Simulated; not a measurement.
# LuZn, a composed functional: a self-consistent calculation at fixed positions

Program: an electronic-structure code (development build), plane waves with its own PAW datasets. The cell matches entry 1523860 of the Crystallography Open Database, at 0.994 times its volume per atom.

## Input

Lengths are in Å, energies in eV and positions fractional. Keys for the starting density, mixing and convergence are left out.

```yaml
crystal:
  lattice:
    - [3.48351062, 0.0, 0.0]
    - [0.0, 3.48351062, 0.0]
    - [0.0, 0.0, 3.48351062]
  atoms:
    - { symbol: Lu, position: [0.0, 0.0, 0.0] }
    - { symbol: Zn, position: [0.5, 0.5, 0.5] }
kpoints:
  mp_grid: { grid: [5, 5, 5], shift: [0.5, 0.5, 0.5] }
magnetization:
  spin_polarized: false
scf:
  occupations: { method: fermi_dirac }
  lower_state_search: "off"
hamiltonian:
  pseudopotentials: { kind: paw }
  xc: { exchange: b88, correlation: pbe }
basis:
  ecutwfc: 420
```

## Result

- Free energy: -18096.0362 eV per cell, -9048.0181 eV per atom (its zero depends on the PAW datasets)
- Energy extrapolated to zero smearing: -18096.0080 eV per cell
- Valence electrons: 37
- k-points at the start of the run: 10
- Spin: not polarised

Electrons near each atom are the smooth valence density's integral over a sphere (radii in Å: Lu 1.40, Zn 1.40). The spheres may overlap, only waves up to 11 Å⁻¹ are summed, and the values aren't ionic charges.

| Atom | Electrons |
|---|---|
| Lu 1 | 22.79 |
| Zn 2 | 11.30 |

Long-wave Fourier components of the smooth valence density, as its integral over the cell times exp(-iG·r), in electrons:

| h k l | d, Å | Re | Im |
|---|---|---|---|
| 0 0 1 | 3.483 | 9.40 | 0.00 |
| 0 1 0 | 3.483 | 9.40 | 0.00 |
| 1 0 0 | 3.483 | 9.40 | 0.00 |
| 0 1 1 | 2.463 | 22.5 | 0.00 |
| 0 1 -1 | 2.463 | 22.5 | 0.00 |
| 1 0 1 | 2.463 | 22.5 | 0.00 |
| 1 0 -1 | 2.463 | 22.5 | 0.00 |
| 1 1 0 | 2.463 | 22.5 | 0.00 |
| 1 -1 0 | 2.463 | 22.5 | 0.00 |
| 1 1 1 | 2.011 | 6.39 | 0.00 |
| 1 1 -1 | 2.011 | 6.39 | 0.00 |
| 1 -1 1 | 2.011 | 6.39 | 0.00 |
| 1 -1 -1 | 2.011 | 6.39 | 0.00 |
| 0 0 2 | 1.742 | 16.3 | 0.00 |

This state isn't known to be the ground state.
